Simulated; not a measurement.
# Mn2Se2, r2SCAN: a self-consistent calculation at fixed positions

Program: an electronic-structure code (development build), plane waves with its own PAW datasets. The cell is a known structure type with other elements put in, at an estimated volume. It was generated, and needn't be a real material.

## Input

Lengths are in Å, energies in eV and positions fractional. Keys for the starting density, mixing and convergence are left out.

```yaml
crystal:
  lattice:
    - [2.82840714, 2.82840714, 0.0]
    - [-2.82840714, 2.82840714, 0.0]
    - [0.0, 0.0, 5.65681428]
  atoms:
    - { symbol: Mn, position: [0.0, 0.0, 0.0], spin: 4.5 }
    - { symbol: Mn, position: [0.5, 0.5, 0.5], spin: -4.5 }
    - { symbol: Se, position: [0.0, 0.0, 0.5] }
    - { symbol: Se, position: [0.5, 0.5, 0.0] }
kpoints:
  mp_grid: { grid: [5, 5, 3], shift: [0.0, 0.0, 0.5] }
magnetization:
  spin_polarized: true
scf:
  occupations: { method: fermi_dirac }
hamiltonian:
  pseudopotentials: { kind: paw }
  xc: r2scan
basis:
  ecutwfc: 500
```

## Result

- Free energy: -18767.4974 eV per cell, -4691.8744 eV per atom (its zero depends on the PAW datasets)
- Energy extrapolated to zero smearing: -18767.4969 eV per cell
- Valence electrons: 62
- k-points at the start of the run: 12
- Spin: collinear
- Total spin moment of the cell: about 0.0 μB

Electrons near each atom are the smooth valence density's integral over a sphere (radii in Å: Mn 1.40, Se 1.40). The spheres may overlap, only waves up to 11 Å⁻¹ are summed, and the values aren't ionic charges. The spin moments are the program's own, from other spheres that don't overlap.

| Atom | Electrons | Spin moment, μB |
|---|---|---|
| Mn 1 | 13.65 | 4.58 |
| Mn 2 | 13.65 | -4.58 |
| Se 3 | 15.04 | -0.04 |
| Se 4 | 15.04 | 0.04 |

Long-wave Fourier components of the smooth valence density, as its integral over the cell times exp(-iG·r), in electrons:

| h k l | d, Å | Re | Im |
|---|---|---|---|
| 0 1 1 | 3.266 | -1.55 | 0.00 |
| 0 1 -1 | 3.266 | -1.55 | 0.00 |
| 1 0 1 | 3.266 | -1.55 | 0.00 |
| 1 0 -1 | 3.266 | -1.55 | 0.00 |
| 1 1 0 | 2.828 | 40.8 | 0.00 |
| 0 0 2 | 2.828 | 40.8 | 0.00 |
| 1 -1 0 | 2.828 | 40.8 | 0.00 |
| 0 2 0 | 2.000 | 30.7 | 0.00 |
| 1 1 2 | 2.000 | 30.7 | 0.00 |
| 1 1 -2 | 2.000 | 30.7 | 0.00 |
| 1 -1 2 | 2.000 | 30.7 | 0.00 |
| 1 -1 -2 | 2.000 | 30.7 | 0.00 |
| 2 0 0 | 2.000 | 30.7 | 0.00 |
| 0 1 3 | 1.706 | -0.21 | 0.00 |

This state isn't known to be the ground state.
